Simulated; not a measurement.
# ZnPr, a composed functional: a self-consistent calculation at fixed positions

Program: an electronic-structure code (development build), plane waves with its own PAW datasets. The cell matches entry 1538181 of the Crystallography Open Database, at 0.985 times its volume per atom.

## Input

Lengths are in Å, energies in eV and positions fractional. Keys for the starting density, mixing and convergence are left out.

```yaml
crystal:
  lattice:
    - [3.658956, 0.0, 0.0]
    - [0.0, 3.658956, 0.0]
    - [0.0, 0.0, 3.658956]
  atoms:
    - { symbol: Zn, position: [0.5, 0.5, 0.5] }
    - { symbol: Pr, position: [0.0, 0.0, 0.0], spin: 2.0 }
kpoints:
  mp_grid: { grid: [3, 3, 3], shift: [0, 0, 0] }
magnetization:
  spin_polarized: true
scf:
  occupations: { method: fermi_dirac }
hamiltonian:
  pseudopotentials: { kind: paw }
  xc:
    exchange: pbe
    correlation: pbe
    exx: { coeff: 0.258, omega: 0.331 }
basis:
  ecutwfc: 420
```

## Result

The hybrid ran on the mesh above. Its free energy and density were then corrected to a 5×5×5 mesh, by adding the change that a PBE run showed between the two meshes.

- Free energy: -10257.4719 eV per cell, -5128.7359 eV per atom (its zero depends on the PAW datasets)
- Valence electrons: 25
- Spin: collinear
- Total spin moment of the cell: about 2.4 μB

Electrons near each atom are the smooth valence density's integral over a sphere (radii in Å: Zn 1.40, Pr 1.40). The spheres may overlap, only waves up to 11 Å⁻¹ are summed, and the values aren't ionic charges. The spin moments are the program's own, from other spheres that don't overlap.

| Atom | Electrons | Spin moment, μB |
|---|---|---|
| Zn 1 | 11.26 | 0.01 |
| Pr 2 | 10.38 | 2.13 |

Long-wave Fourier components of the smooth valence density, as its integral over the cell times exp(-iG·r), in electrons:

| h k l | d, Å | Re | Im |
|---|---|---|---|
| 0 0 1 | 3.659 | -2.28 | 0.00 |
| 0 1 0 | 3.659 | -2.28 | 0.00 |
| 1 0 0 | 3.659 | -2.28 | 0.00 |
| 0 1 1 | 2.587 | 12.1 | 0.00 |
| 0 1 -1 | 2.587 | 12.1 | 0.00 |
| 1 0 1 | 2.587 | 12.1 | 0.00 |
| 1 0 -1 | 2.587 | 12.1 | 0.00 |
| 1 1 0 | 2.587 | 12.1 | 0.00 |
| 1 -1 0 | 2.587 | 12.1 | 0.00 |
| 1 1 1 | 2.112 | -3.72 | 0.00 |
| 1 1 -1 | 2.112 | -3.77 | 0.00 |
| 1 -1 1 | 2.112 | -3.77 | 0.00 |
| 1 -1 -1 | 2.112 | -3.77 | 0.00 |
| 0 0 2 | 1.829 | 7.72 | 0.00 |

This state isn't known to be the ground state. An open f shell has many self-consistent states, and a run often ends in a higher one.
